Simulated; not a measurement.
# Dy2B2O6, PBE: a self-consistent calculation at fixed positions

Program: an electronic-structure code (development build), plane waves with its own PAW datasets. The cell is a known structure type with other elements put in, then strained and with its atoms displaced. It was generated, and needn't be a real material.

## Input

Lengths are in Å, energies in eV and positions fractional. Keys for the starting density, mixing and convergence are left out.

```yaml
crystal:
  lattice:
    - [2.610836, 4.331609, -0.058981]
    - [-2.516369, 4.277068, -0.090828]
    - [0.003684, -2.965085, 5.563867]
  atoms:
    - { symbol: Dy, position: [0.012346, 0.006164, 0.999966] }
    - { symbol: Dy, position: [0.481726, 0.511949, 0.492753] }
    - { symbol: B, position: [0.246345, 0.264357, 0.751901] }
    - { symbol: B, position: [0.75157, 0.737903, 0.251318] }
    - { symbol: O, position: [0.53677, 0.256998, 0.749645] }
    - { symbol: O, position: [0.973795, 0.523013, 0.751814] }
    - { symbol: O, position: [0.242379, 0.972021, 0.747984] }
    - { symbol: O, position: [0.469975, 0.737019, 0.238684] }
    - { symbol: O, position: [0.03417, 0.481632, 0.259482] }
    - { symbol: O, position: [0.749204, 0.028204, 0.254162] }
kpoints:
  mp_grid: { grid: [4, 4, 3], shift: [0.5, 0.5, 0.0] }
magnetization:
  spin_polarized: false
scf:
  occupations: { method: fermi_dirac, width: 0.115 }
  lower_state_search: "off"
hamiltonian:
  pseudopotentials: { kind: paw }
  xc: pbe
basis:
  ecutwfc: 420
```

## Result

- Free energy: -24933.5022 eV per cell, -2493.3502 eV per atom (its zero depends on the PAW datasets)
- Energy extrapolated to zero smearing: -24932.5834 eV per cell
- Valence electrons: 82
- k-points at the start of the run: 24
- Spin: not polarised

Electrons near each atom are the smooth valence density's integral over a sphere (radii in Å: Dy 1.40, B 1.15, O 0.95). The spheres may overlap, only waves up to 11 Å⁻¹ are summed, and the values aren't ionic charges.

| Atom | Electrons |
|---|---|
| Dy 1 | 17.89 |
| Dy 2 | 17.94 |
| B 3 | 4.79 |
| B 4 | 5.00 |
| O 5 | 5.79 |
| O 6 | 5.88 |
| O 7 | 5.83 |
| O 8 | 5.86 |
| O 9 | 5.90 |
| O 10 | 5.81 |

Long-wave Fourier components of the smooth valence density, as its integral over the cell times exp(-iG·r), in electrons:

| h k l | d, Å | Re | Im |
|---|---|---|---|
| 0 0 1 | 5.511 | -0.08 | -0.72 |
| 1 0 0 | 4.287 | 0.37 | -2.96 |
| 1 1 -1 | 4.199 | -0.41 | -2.42 |
| 0 1 0 | 4.188 | -0.97 | 0.68 |
| 1 0 -1 | 3.927 | 19.3 | -0.62 |
| 0 1 -1 | 3.905 | 19.0 | -2.09 |
| 1 1 0 | 3.763 | 20.3 | -0.64 |
| 1 1 -2 | 3.034 | 33.5 | -1.71 |
| 1 0 1 | 3.018 | 32.4 | 1.31 |
| 0 1 1 | 2.958 | 33.4 | -0.33 |
| 0 0 2 | 2.756 | -4.00 | 1.22 |
| 0 1 -2 | 2.672 | 0.23 | 1.82 |
| 1 0 -2 | 2.662 | 0.03 | -2.32 |
| 1 1 1 | 2.579 | 0.70 | -2.43 |

This state isn't known to be the ground state.
